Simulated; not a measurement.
# SnH4, r2SCAN: a self-consistent calculation at fixed positions

Program: an electronic-structure code (development build), plane waves with its own PAW datasets. The system is an isolated atom, molecule or cluster in a periodic box.

## Input

Lengths are in Å, energies in eV and positions fractional. Keys for the starting density, mixing and convergence are left out.

```yaml
crystal:
  lattice:
    - [13.782023, 0.0, 0.0]
    - [0.0, 14.120326, 0.0]
    - [0.0, 0.0, 13.900269]
  atoms:
    - { symbol: Sn, position: [0.486132226, 0.490977097, 0.487058915] }
    - { symbol: H, position: [0.544538167, 0.542134497, 0.588488081] }
    - { symbol: H, position: [0.584957427, 0.46340449, 0.411511919] }
    - { symbol: H, position: [0.415454302, 0.594901251, 0.438920732] }
    - { symbol: H, position: [0.415042573, 0.405098749, 0.521620609] }
kpoints:
  mp_grid: { grid: [1, 1, 1], shift: [0.0, 0.0, 0.0] }
magnetization:
  spin_polarized: false
scf:
  occupations: { method: fermi_dirac, width: 0.0343 }
  lower_state_search: "off"
hamiltonian:
  pseudopotentials: { kind: paw }
  xc: r2scan
basis:
  ecutwfc: 500
```

## Result

- Free energy: -6100.7207 eV per cell, -1220.1441 eV per atom (its zero depends on the PAW datasets)
- Energy extrapolated to zero smearing: -6100.7207 eV per cell
- Valence electrons: 18
- k-points at the start of the run: 1
- Spin: not polarised

Electrons near each atom are the smooth valence density's integral over a sphere (radii in Å: Sn 1.40, H 0.66). The spheres may overlap, only waves up to 11 Å⁻¹ are summed, and the values aren't ionic charges.

| Atom | Electrons |
|---|---|
| Sn 1 | 12.48 |
| H 2 | 0.64 |
| H 3 | 0.63 |
| H 4 | 0.59 |
| H 5 | 0.69 |

Long-wave Fourier components of the smooth valence density, as its integral over the cell times exp(-iG·r), in electrons:

| h k l | d, Å | Re | Im |
|---|---|---|---|
| 0 1 0 | 14.120 | -17.1 | -0.67 |
| 0 0 1 | 13.900 | -17.1 | -1.33 |
| 1 0 0 | 13.782 | -17.0 | -1.39 |
| 0 1 1 | 9.906 | 16.2 | 1.95 |
| 0 1 -1 | 9.906 | 16.2 | -0.55 |
| 1 1 0 | 9.863 | 16.1 | 1.82 |
| 1 -1 0 | 9.863 | 16.1 | 0.56 |
| 1 0 1 | 9.787 | 16.0 | 2.62 |
| 1 0 -1 | 9.787 | 16.2 | 0.23 |
| 1 1 1 | 8.044 | -15.2 | -3.27 |
| 1 1 -1 | 8.044 | -15.4 | -0.52 |
| 1 -1 1 | 8.044 | -15.3 | -1.46 |
| 1 -1 -1 | 8.044 | -15.4 | 0.30 |
| 0 2 0 | 7.060 | 14.6 | 1.26 |

This state isn't known to be the ground state.
